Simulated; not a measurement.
# Cl4Au4, r2SCAN with spin-orbit coupling: a self-consistent calculation at fixed positions

Program: an electronic-structure code (development build), plane waves with its own PAW datasets. The cell is a known structure type with other elements put in, at an estimated volume. It was generated, and needn't be a real material.

## Input

Lengths are in Å, energies in eV and positions fractional. Keys for the starting density, mixing and convergence are left out.

```yaml
crystal:
  lattice:
    - [4.125899, 0.0, 0.0]
    - [0.0, 4.125899, 0.0]
    - [0.0, 0.0, 11.665077]
  atoms:
    - { symbol: Cl, position: [0.25, 0.25, 0.157] }
    - { symbol: Cl, position: [0.25, 0.25, 0.657] }
    - { symbol: Cl, position: [0.75, 0.75, 0.343] }
    - { symbol: Cl, position: [0.75, 0.75, 0.843] }
    - { symbol: Au, position: [0.0, 0.0, 0.0] }
    - { symbol: Au, position: [0.5, 0.0, 0.5] }
    - { symbol: Au, position: [0.5, 0.5, 0.0] }
    - { symbol: Au, position: [0.0, 0.5, 0.5] }
kpoints:
  mp_grid: { grid: [4, 4, 2], shift: [0.0, 0.0, 0.0] }
magnetization:
  noncollinear: true
  spin_orbit: true
scf:
  occupations: { method: fermi_dirac }
hamiltonian:
  pseudopotentials: { kind: paw_fr }
  xc: r2scan
basis:
  ecutwfc: 500
```

## Result

- Free energy: -56889.0231 eV per cell, -7111.1279 eV per atom (its zero depends on the PAW datasets)
- Energy extrapolated to zero smearing: -56889.0231 eV per cell
- Valence electrons: 104
- k-points at the start of the run: 12
- Spin: spinor wavefunctions, with every site's spin moment under 0.01 μB

Electrons near each atom are the smooth valence density's integral over a sphere (radii in Å: Cl 1.28, Au 1.40). The spheres may overlap, only waves up to 11 Å⁻¹ are summed, and the values aren't ionic charges.

| Atom | Electrons |
|---|---|
| Cl 1 | 6.28 |
| Cl 2 | 6.28 |
| Cl 3 | 6.28 |
| Cl 4 | 6.28 |
| Au 5 | 17.88 |
| Au 6 | 17.88 |
| Au 7 | 17.88 |
| Au 8 | 17.88 |

Long-wave Fourier components of the smooth valence density, as its integral over the cell times exp(-iG·r), in electrons:

| h k l | d, Å | Re | Im |
|---|---|---|---|
| 0 0 2 | 5.832 | 56.8 | 0.00 |
| 0 1 2 | 3.368 | -14.6 | 0.00 |
| 0 1 -2 | 3.368 | 14.6 | 0.00 |
| 1 0 2 | 3.368 | -14.6 | 0.00 |
| 1 0 -2 | 3.368 | 14.6 | 0.00 |
| 1 1 0 | 2.917 | -13.0 | 0.00 |
| 1 -1 0 | 2.917 | 13.0 | 0.00 |
| 0 0 4 | 2.916 | 36.5 | 0.00 |
| 1 1 1 | 2.830 | 44.2 | 0.00 |
| 1 1 -1 | 2.830 | 44.2 | 0.00 |
| 1 -1 1 | 2.830 | 44.2 | 0.00 |
| 1 -1 -1 | 2.830 | 44.2 | 0.00 |
| 1 1 2 | 2.609 | 4.32 | 0.00 |
| 1 1 -2 | 2.609 | 4.32 | 0.00 |

This state isn't known to be the ground state.
